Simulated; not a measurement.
# NbO3K, HSE06: a self-consistent calculation at fixed positions

Program: an electronic-structure code (development build), plane waves with its own PAW datasets. The cell matches entry 1531431 of the Crystallography Open Database, at 0.994 times its volume per atom.

## Input

Lengths are in Å, energies in eV and positions fractional. Keys for the starting density, mixing and convergence are left out.

```yaml
crystal:
  lattice:
    - [3.987813, 0.0, 0.0]
    - [0.0, 3.987813, 0.0]
    - [0.0, 0.0, 4.054675]
  atoms:
    - { symbol: Nb, position: [0.5, 0.5, 0.5], spin: 1.0 }
    - { symbol: O, position: [0.5, 0.5, 0.044] }
    - { symbol: K, position: [0.0, 0.0, 0.018] }
    - { symbol: O, position: [0.5, 0.0, 0.54] }
    - { symbol: O, position: [0.0, 0.5, 0.54] }
kpoints:
  mp_grid: { grid: [3, 3, 3], shift: [0, 0, 0] }
magnetization:
  spin_polarized: true
scf:
  occupations: { method: fermi_dirac }
hamiltonian:
  pseudopotentials: { kind: paw }
  xc: hse06
basis:
  ecutwfc: 420
```

## Result

The hybrid ran on the mesh above. Its free energy and density were then corrected to a 5×5×5 mesh, by adding the change that a PBE run showed between the two meshes.

- Free energy: -7799.8876 eV per cell, -1559.9775 eV per atom (its zero depends on the PAW datasets)
- Valence electrons: 40
- k-points at the start of the run: 6
- Spin: collinear, with every site's spin moment under 0.01 μB

Electrons near each atom are the smooth valence density's integral over a sphere (radii in Å: Nb 1.40, O 0.95, K 1.40). The spheres may overlap, only waves up to 11 Å⁻¹ are summed, and the values aren't ionic charges.

| Atom | Electrons |
|---|---|
| Nb 1 | 11.93 |
| O 2 | 5.80 |
| K 3 | 7.93 |
| O 4 | 5.79 |
| O 5 | 5.79 |

Long-wave Fourier components of the smooth valence density, as its integral over the cell times exp(-iG·r), in electrons:

| h k l | d, Å | Re | Im |
|---|---|---|---|
| 0 0 1 | 4.055 | -7.33 | 0.43 |
| 0 1 0 | 3.988 | -7.29 | 0.00 |
| 1 0 0 | 3.988 | -7.29 | 0.00 |
| 0 1 1 | 2.843 | 6.73 | 0.70 |
| 0 1 -1 | 2.843 | 6.73 | -0.70 |
| 1 0 1 | 2.843 | 6.73 | 0.70 |
| 1 0 -1 | 2.843 | 6.73 | -0.70 |
| 1 1 0 | 2.820 | 6.50 | 0.00 |
| 1 -1 0 | 2.820 | 6.50 | 0.00 |
| 1 1 1 | 2.315 | 9.57 | -3.27 |
| 1 1 -1 | 2.315 | 9.57 | 3.27 |
| 1 -1 1 | 2.315 | 9.57 | -3.27 |
| 1 -1 -1 | 2.315 | 9.57 | 3.27 |
| 0 0 2 | 2.027 | 14.8 | -5.36 |

This state isn't known to be the ground state.
